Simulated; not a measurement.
# Au2Cs2Cl8, r2SCAN: a self-consistent calculation at fixed positions

Program: an electronic-structure code (development build), plane waves with its own PAW datasets. The cell is a known structure type with other elements put in, at an estimated volume. It was generated, and needn't be a real material.

## Input

Lengths are in Å, energies in eV and positions fractional. Keys for the starting density, mixing and convergence are left out.

```yaml
crystal:
  lattice:
    - [0.0, 6.04423, 0.0]
    - [6.380424, -3.022115, 0.0]
    - [2.103983, 0.0, -9.822542]
  atoms:
    - { symbol: Au, position: [0.0, 0.5, 0.5] }
    - { symbol: Au, position: [0.5, 0.5, 0.0] }
    - { symbol: Cs, position: [0.226, 0.0, 0.75] }
    - { symbol: Cs, position: [0.774, 0.0, 0.25] }
    - { symbol: Cl, position: [0.7956, 0.124, 0.57] }
    - { symbol: Cl, position: [0.6716, 0.876, 0.93] }
    - { symbol: Cl, position: [0.2044, 0.876, 0.43] }
    - { symbol: Cl, position: [0.3284, 0.124, 0.07] }
    - { symbol: Cl, position: [0.7211, 0.5388, 0.645] }
    - { symbol: Cl, position: [0.1823, 0.4612, 0.855] }
    - { symbol: Cl, position: [0.2789, 0.4612, 0.355] }
    - { symbol: Cl, position: [0.8177, 0.5388, 0.145] }
kpoints:
  mp_grid: { grid: [4, 3, 2], shift: [0.5, 0.0, 0.5] }
magnetization:
  spin_polarized: false
scf:
  occupations: { method: fermi_dirac }
  lower_state_search: "off"
hamiltonian:
  pseudopotentials: { kind: paw }
  xc: r2scan
basis:
  ecutwfc: 500
```

## Result

- Free energy: -46380.7741 eV per cell, -3865.0645 eV per atom (its zero depends on the PAW datasets)
- Energy extrapolated to zero smearing: -46380.7739 eV per cell
- Valence electrons: 112
- k-points at the start of the run: 12
- Spin: not polarised

Electrons near each atom are the smooth valence density's integral over a sphere (radii in Å: Au 1.40, Cs 1.40, Cl 1.28). The spheres may overlap, only waves up to 11 Å⁻¹ are summed, and the values aren't ionic charges.

| Atom | Electrons |
|---|---|
| Au 1 | 17.83 |
| Au 2 | 17.83 |
| Cs 3 | 6.69 |
| Cs 4 | 6.69 |
| Cl 5 | 6.20 |
| Cl 6 | 6.20 |
| Cl 7 | 6.20 |
| Cl 8 | 6.20 |
| Cl 9 | 6.17 |
| Cl 10 | 6.17 |
| Cl 11 | 6.17 |
| Cl 12 | 6.17 |

Long-wave Fourier components of the smooth valence density, as its integral over the cell times exp(-iG·r), in electrons:

| h k l | d, Å | Re | Im |
|---|---|---|---|
| 0 1 0 | 6.239 | -26.1 | 0.00 |
| 1 0 0 | 5.440 | 2.34 | 0.00 |
| 1 -1 0 | 5.440 | 2.34 | 0.00 |
| 1 0 1 | 4.954 | -32.2 | 0.00 |
| 1 -1 -1 | 4.954 | 32.2 | 0.00 |
| 0 0 2 | 4.911 | 28.0 | 0.00 |
| 1 0 -1 | 4.585 | -35.2 | 0.00 |
| 1 -1 1 | 4.585 | 35.2 | 0.00 |
| 0 1 2 | 4.324 | -31.7 | 0.00 |
| 1 0 2 | 3.823 | 14.4 | 0.00 |
| 1 -1 -2 | 3.823 | 14.4 | 0.00 |
| 0 1 -2 | 3.518 | -17.0 | 0.00 |
| 1 0 -2 | 3.490 | -18.6 | 0.00 |
| 1 -1 2 | 3.490 | -18.6 | 0.00 |

This state isn't known to be the ground state.
